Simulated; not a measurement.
# Pr2Ge3Zn6, r2SCAN: a self-consistent calculation at fixed positions

Program: an electronic-structure code (development build), plane waves with its own PAW datasets. The cell is disordered. It was generated, and needn't be a real material.

## Input

Lengths are in Å, energies in eV and positions fractional. Keys for the starting density, mixing and convergence are left out.

```yaml
crystal:
  lattice:
    - [5.916707, -1.0218, -0.916618]
    - [0.15253, 5.513357, 0.364069]
    - [1.035725, 0.711508, 6.283442]
  atoms:
    - { symbol: Pr, position: [0.170868, 0.255026, 0.441466] }
    - { symbol: Pr, position: [0.700019, 0.291392, 0.746852] }
    - { symbol: Ge, position: [0.025585, 0.539011, 0.014836] }
    - { symbol: Ge, position: [0.665819, 0.757294, 0.446737] }
    - { symbol: Ge, position: [0.083046, 0.767981, 0.3094] }
    - { symbol: Zn, position: [0.231606, 0.215663, 0.905557] }
    - { symbol: Zn, position: [0.465107, 0.02513, 0.187858] }
    - { symbol: Zn, position: [0.383457, 0.844788, 0.686653] }
    - { symbol: Zn, position: [0.786412, 0.850283, 0.05619] }
    - { symbol: Zn, position: [0.428557, 0.57011, 0.062614] }
    - { symbol: Zn, position: [0.720986, 0.383804, 0.276933] }
kpoints:
  mp_grid: { grid: [3, 4, 3], shift: [0.0, 0.5, 0.0] }
magnetization:
  spin_polarized: false
scf:
  occupations: { method: gaussian, width: 0.2335 }
  lower_state_search: standard
hamiltonian:
  pseudopotentials: { kind: paw }
  xc: r2scan
basis:
  ecutwfc: 500
```

## Result

- Free energy: -46756.8998 eV per cell, -4250.6273 eV per atom (its zero depends on the PAW datasets)
- Energy extrapolated to zero smearing: -46756.6116 eV per cell
- Valence electrons: 140
- k-points at the start of the run: 18
- Spin: not polarised

Electrons near each atom are the smooth valence density's integral over a sphere (radii in Å: Pr 1.40, Ge 1.40, Zn 1.40). The spheres may overlap, only waves up to 11 Å⁻¹ are summed, and the values aren't ionic charges.

| Atom | Electrons |
|---|---|
| Pr 1 | 10.49 |
| Pr 2 | 10.47 |
| Ge 3 | 13.28 |
| Ge 4 | 13.09 |
| Ge 5 | 13.18 |
| Zn 6 | 11.42 |
| Zn 7 | 11.59 |
| Zn 8 | 11.24 |
| Zn 9 | 11.60 |
| Zn 10 | 11.53 |
| Zn 11 | 11.60 |

Long-wave Fourier components of the smooth valence density, as the integral over the cell of the density times exp(-iG·r), in electrons:

| h k l | d, Å | Re | Im |
|---|---|---|---|
| 0 0 1 | 6.302 | 13.6 | -23.1 |
| 1 0 0 | 6.003 | -7.94 | -0.54 |
| 0 1 0 | 5.375 | -5.29 | 11.1 |
| 0 1 1 | 4.511 | 4.08 | 0.10 |
| 1 0 1 | 4.387 | 11.9 | -10.7 |
| 1 -1 0 | 4.345 | -4.97 | -4.83 |
| 1 0 -1 | 4.307 | -4.45 | -0.19 |
| 1 -1 -1 | 3.822 | 9.53 | 4.34 |
| 0 1 -1 | 3.768 | -22.2 | -7.53 |
| 1 1 0 | 3.733 | -18.8 | -6.40 |
| 1 1 1 | 3.424 | 4.38 | 19.6 |
| 1 -1 1 | 3.374 | -11.1 | 1.43 |
| 0 0 2 | 3.151 | 4.27 | 1.92 |
| 1 1 -1 | 3.035 | -18.0 | 13.3 |

This state isn't known to be the ground state. Spin polarisation was switched off, and a magnetic state may lie much lower.
